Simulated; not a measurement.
# SmSe, a composed functional: a self-consistent calculation at fixed positions

Program: an electronic-structure code (development build), plane waves with its own PAW datasets. The cell is disordered. It was generated, and needn't be a real material.

## Input

Lengths are in Å, energies in eV and positions fractional. Keys for the starting density, mixing and convergence are left out.

```yaml
crystal:
  lattice:
    - [4.312764, 0.134324, -0.502725]
    - [-0.619479, 3.416921, 0.024323]
    - [-0.566714, -0.108786, 4.535601]
  atoms:
    - { symbol: Sm, position: [0.558839, 0.649423, 0.235441] }
    - { symbol: Se, position: [0.221928, 0.087831, 0.65933] }
kpoints:
  mp_grid: { grid: [4, 5, 4], shift: [0.5, 0.5, 0.5] }
magnetization:
  spin_polarized: false
scf:
  occupations: { method: fermi_dirac }
  lower_state_search: standard
hamiltonian:
  pseudopotentials: { kind: paw }
  xc: { exchange: r2scan, correlation: pbesol }
basis:
  ecutwfc: 500
```

## Result

- Free energy: -13751.5756 eV per cell, -6875.7878 eV per atom (its zero depends on the PAW datasets)
- Energy extrapolated to zero smearing: -13751.5372 eV per cell
- Valence electrons: 32
- k-points at the start of the run: 40
- Spin: not polarised

Electrons near each atom are the smooth valence density's integral over a sphere (radii in Å: Sm 1.40, Se 1.40). The spheres may overlap, only waves up to 11 Å⁻¹ are summed, and the values aren't ionic charges.

| Atom | Electrons |
|---|---|
| Sm 1 | 13.68 |
| Se 2 | 15.04 |

Long-wave Fourier components of the smooth valence density, as the integral over the cell of the density times exp(-iG·r), in electrons:

| h k l | d, Å | Re | Im |
|---|---|---|---|
| 0 0 1 | 4.438 | -6.22 | -0.21 |
| 1 0 0 | 4.170 | -8.22 | -8.87 |
| 1 0 -1 | 3.486 | -15.5 | -4.36 |
| 0 1 0 | 3.433 | 4.41 | 1.62 |
| 1 -1 0 | 2.871 | 14.1 | -3.39 |
| 0 1 -1 | 2.757 | -16.2 | -8.59 |
| 1 0 1 | 2.729 | 9.66 | 14.7 |
| 0 1 1 | 2.676 | 5.67 | 15.1 |
| 1 -1 -1 | 2.581 | -13.0 | 5.19 |
| 1 1 0 | 2.474 | -1.59 | -15.6 |
| 1 1 -1 | 2.330 | 1.33 | 8.31 |
| 1 -1 1 | 2.270 | 6.27 | 3.31 |
| 0 0 2 | 2.219 | -9.65 | -8.83 |
| 1 0 -2 | 2.189 | 12.1 | 1.51 |

This state isn't known to be the ground state. Spin polarisation was switched off, and a magnetic state may lie much lower.
